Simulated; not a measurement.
# HoTe, r2SCAN: a self-consistent calculation at fixed positions

Program: an electronic-structure code (development build), plane waves with its own PAW datasets. The cell matches entry 4031650 of the Crystallography Open Database, at 0.963 times its volume per atom.

## Input

Lengths are in Å, energies in eV and positions fractional. Keys for the starting density, mixing and convergence are left out.

```yaml
crystal:
  lattice:
    - [0.0, 2.99756392, 2.99756392]
    - [2.99756392, 0.0, 2.99756392]
    - [2.99756392, 2.99756392, 0.0]
  atoms:
    - { symbol: Ho, position: [0.0, 0.0, 0.0] }
    - { symbol: Te, position: [0.5, 0.5, 0.5] }
kpoints:
  mp_grid: { grid: [5, 5, 5], shift: [0.0, 0.0, 0.0] }
magnetization:
  spin_polarized: false
scf:
  occupations: { method: tetrahedron }
hamiltonian:
  pseudopotentials: { kind: paw }
  xc: r2scan
basis:
  ecutwfc: 500
```

## Result

- Free energy: -18325.9695 eV per cell, -9162.9847 eV per atom (its zero depends on the PAW datasets)
- Valence electrons: 37
- k-points at the start of the run: 63 (the crystal's symmetry wasn't imposed)
- Spin: not polarised

Electrons near each atom are the smooth valence density's integral over a sphere (radii in Å: Ho 1.40, Te 1.40). The spheres may overlap, only waves up to 11 Å⁻¹ are summed, and the values aren't ionic charges.

| Atom | Electrons |
|---|---|
| Ho 1 | 19.03 |
| Te 2 | 14.40 |

Long-wave Fourier components of the smooth valence density, as its integral over the cell times exp(-iG·r), in electrons:

| h k l | d, Å | Re | Im |
|---|---|---|---|
| 0 0 1 | 3.461 | 4.23 | 0.00 |
| 0 1 0 | 3.461 | 4.23 | 0.00 |
| 1 0 0 | 3.461 | 4.23 | 0.00 |
| 1 1 1 | 3.461 | 4.24 | 0.00 |
| 0 1 1 | 2.998 | 23.0 | 0.00 |
| 1 0 1 | 2.998 | 23.0 | 0.00 |
| 1 1 0 | 2.998 | 23.0 | 0.00 |
| 0 1 -1 | 2.120 | 16.5 | 0.00 |
| 1 0 -1 | 2.120 | 16.5 | 0.00 |
| 1 1 2 | 2.120 | 16.5 | 0.00 |
| 1 2 1 | 2.120 | 16.5 | 0.00 |
| 1 -1 0 | 2.120 | 16.5 | 0.00 |
| 2 1 1 | 2.120 | 16.5 | 0.00 |
| 0 1 2 | 1.808 | 3.18 | 0.00 |

This state isn't known to be the ground state.
